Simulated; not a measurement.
# CaO2H2, r2SCAN: a self-consistent calculation at fixed positions

Program: an electronic-structure code (development build), plane waves with its own PAW datasets. The cell matches entry 1000045 of the Crystallography Open Database, at 0.986 times its volume per atom.

## Input

Lengths are in Å, energies in eV and positions fractional. Keys for the starting density, mixing and convergence are left out.

```yaml
crystal:
  lattice:
    - [3.56981759, 0.0, 0.0]
    - [-1.7849088, 3.09155242, 0.0]
    - [0.0, 0.0, 4.85780683]
  atoms:
    - { symbol: Ca, position: [0.0, 0.0, 0.0] }
    - { symbol: O, position: [0.3333, 0.6667, 0.2346] }
    - { symbol: O, position: [0.6667, 0.3333, 0.7654] }
    - { symbol: H, position: [0.3333, 0.6667, 0.428] }
    - { symbol: H, position: [0.6667, 0.3333, 0.572] }
kpoints:
  mp_grid: { grid: [6, 6, 4], shift: [0.0, 0.0, 0.0] }
magnetization:
  spin_polarized: false
scf:
  occupations: { method: fermi_dirac }
  lower_state_search: "off"
hamiltonian:
  pseudopotentials: { kind: paw }
  xc: r2scan
basis:
  ecutwfc: 500
```

## Result

- Free energy: -2995.5898 eV per cell, -599.1180 eV per atom (its zero depends on the PAW datasets)
- Energy extrapolated to zero smearing: -2995.5898 eV per cell
- Valence electrons: 24
- k-points at the start of the run: 47
- Spin: not polarised

Electrons near each atom are the smooth valence density's integral over a sphere (radii in Å: Ca 1.40, O 0.95, H 0.66). The spheres may overlap, only waves up to 11 Å⁻¹ are summed, and the values aren't ionic charges.

| Atom | Electrons |
|---|---|
| Ca 1 | 8.58 |
| O 2 | 5.91 |
| O 3 | 5.91 |
| H 4 | 1.13 |
| H 5 | 1.13 |

Long-wave Fourier components of the smooth valence density, as its integral over the cell times exp(-iG·r), in electrons:

| h k l | d, Å | Re | Im |
|---|---|---|---|
| 0 0 1 | 4.858 | 7.41 | 0.00 |
| 1 -1 0 | 3.092 | 0.57 | 0.00 |
| 0 1 0 | 3.092 | 0.58 | 0.00 |
| 1 0 0 | 3.092 | 0.58 | 0.00 |
| 1 -1 1 | 2.608 | 12.5 | 0.00 |
| 1 -1 -1 | 2.608 | -2.49 | 0.00 |
| 0 1 1 | 2.608 | 12.5 | 0.00 |
| 0 1 -1 | 2.608 | -2.49 | 0.00 |
| 1 0 1 | 2.608 | -2.49 | 0.00 |
| 1 0 -1 | 2.608 | 12.5 | 0.00 |
| 0 0 2 | 2.429 | -2.62 | 0.00 |
| 1 -1 2 | 1.910 | 6.53 | 0.00 |
| 1 -1 -2 | 1.910 | 5.50 | 0.00 |
| 0 1 2 | 1.910 | 6.53 | 0.00 |

This state isn't known to be the ground state.
